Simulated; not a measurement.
# MgAu, PBE: a self-consistent calculation at fixed positions

Program: an electronic-structure code (development build), plane waves with its own PAW datasets. The cell is a known structure type with other elements put in, at an estimated volume. It was generated, and needn't be a real material.

## Input

Lengths are in Å, energies in eV and positions fractional. Keys for the starting density, mixing and convergence are left out.

```yaml
crystal:
  lattice:
    - [3.263152, 0.0, 0.0]
    - [0.0, 3.263152, 0.0]
    - [0.0, 0.0, 3.263152]
  atoms:
    - { symbol: Mg, position: [0.0, 0.0, 0.0] }
    - { symbol: Au, position: [0.5, 0.5, 0.5] }
kpoints:
  mp_grid: { grid: [6, 6, 6], shift: [0.5, 0.5, 0.5] }
magnetization:
  spin_polarized: false
scf:
  occupations: { method: gaussian, width: 0.0262 }
  lower_state_search: "off"
hamiltonian:
  pseudopotentials: { kind: paw }
  xc: pbe
basis:
  ecutwfc: 420
```

## Result

- Free energy: -15074.3565 eV per cell, -7537.1783 eV per atom (its zero depends on the PAW datasets)
- Energy extrapolated to zero smearing: -15074.3557 eV per cell
- Valence electrons: 29
- k-points at the start of the run: 10
- Spin: not polarised

Electrons near each atom are the smooth valence density's integral over a sphere (radii in Å: Mg 1.40, Au 1.40). The spheres may overlap, only waves up to 11 Å⁻¹ are summed, and the values aren't ionic charges.

| Atom | Electrons |
|---|---|
| Mg 1 | 9.08 |
| Au 2 | 17.90 |

Long-wave Fourier components of the smooth valence density, as its integral over the cell times exp(-iG·r), in electrons:

| h k l | d, Å | Re | Im |
|---|---|---|---|
| 0 0 1 | 3.263 | -5.20 | 0.00 |
| 0 1 0 | 3.263 | -5.20 | 0.00 |
| 1 0 0 | 3.263 | -5.20 | 0.00 |
| 0 1 1 | 2.307 | 14.9 | 0.00 |
| 0 1 -1 | 2.307 | 14.9 | 0.00 |
| 1 0 1 | 2.307 | 14.9 | 0.00 |
| 1 0 -1 | 2.307 | 14.9 | 0.00 |
| 1 1 0 | 2.307 | 14.9 | 0.00 |
| 1 -1 0 | 2.307 | 14.9 | 0.00 |
| 1 1 1 | 1.884 | -0.76 | 0.00 |
| 1 1 -1 | 1.884 | -0.76 | 0.00 |
| 1 -1 1 | 1.884 | -0.76 | 0.00 |
| 1 -1 -1 | 1.884 | -0.76 | 0.00 |
| 0 0 2 | 1.632 | 9.64 | 0.00 |

This state isn't known to be the ground state.
